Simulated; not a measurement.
# Ti2Eu2Sn2, PBE: a self-consistent calculation at fixed positions

Program: an electronic-structure code (development build), plane waves with its own PAW datasets. The cell is a known structure type with other elements put in, then strained and with its atoms displaced. It was generated, and needn't be a real material.

## Input

Lengths are in Å, energies in eV and positions fractional. Keys for the starting density, mixing and convergence are left out.

```yaml
crystal:
  lattice:
    - [4.343226, 0.008201, 0.01539]
    - [0.008201, 4.335953, 0.032681]
    - [0.029427, 0.062489, 8.075337]
  atoms:
    - { symbol: Ti, position: [0.744768, 0.250575, 0.994187] }
    - { symbol: Ti, position: [0.284108, 0.723735, 0.006608] }
    - { symbol: Eu, position: [0.229873, 0.229899, 0.684232] }
    - { symbol: Eu, position: [0.780438, 0.731971, 0.338865] }
    - { symbol: Sn, position: [0.256947, 0.247162, 0.209775] }
    - { symbol: Sn, position: [0.723539, 0.77041, 0.772662] }
kpoints:
  mp_grid: { grid: [4, 4, 3], shift: [0.0, 0.5, 0.5] }
magnetization:
  spin_polarized: false
scf:
  occupations: { method: fermi_dirac }
  lower_state_search: "off"
hamiltonian:
  pseudopotentials: { kind: paw }
  xc: pbe
basis:
  ecutwfc: 420
```

## Result

- Free energy: -34569.5261 eV per cell, -5761.5877 eV per atom (its zero depends on the PAW datasets)
- Energy extrapolated to zero smearing: -34568.6160 eV per cell
- Valence electrons: 86
- k-points at the start of the run: 24
- Spin: not polarised

Electrons near each atom are the smooth valence density's integral over a sphere (radii in Å: Ti 1.40, Eu 1.40, Sn 1.40). The spheres may overlap, only waves up to 11 Å⁻¹ are summed, and the values aren't ionic charges.

| Atom | Electrons |
|---|---|
| Ti 1 | 10.86 |
| Ti 2 | 10.89 |
| Eu 3 | 14.78 |
| Eu 4 | 14.72 |
| Sn 5 | 12.56 |
| Sn 6 | 12.55 |

Long-wave Fourier components of the smooth valence density, as its integral over the cell times exp(-iG·r), in electrons:

| h k l | d, Å | Re | Im |
|---|---|---|---|
| 0 0 1 | 8.075 | 12.9 | 1.28 |
| 1 0 0 | 4.343 | -0.58 | -0.06 |
| 0 1 0 | 4.335 | 0.16 | -0.18 |
| 0 0 2 | 4.037 | -14.5 | -0.23 |
| 0 1 1 | 3.844 | 0.63 | 0.94 |
| 1 0 1 | 3.836 | -3.87 | -3.98 |
| 1 0 -1 | 3.814 | -4.61 | -0.62 |
| 0 1 -1 | 3.796 | -2.93 | -6.26 |
| 1 1 0 | 3.074 | -21.2 | -1.93 |
| 1 -1 0 | 3.063 | 21.2 | 1.45 |
| 0 1 2 | 2.977 | -23.1 | 0.01 |
| 1 0 2 | 2.968 | -24.3 | 2.52 |
| 1 0 -2 | 2.946 | 20.5 | 1.26 |
| 0 1 -2 | 2.932 | 17.5 | 3.00 |

This state isn't known to be the ground state.
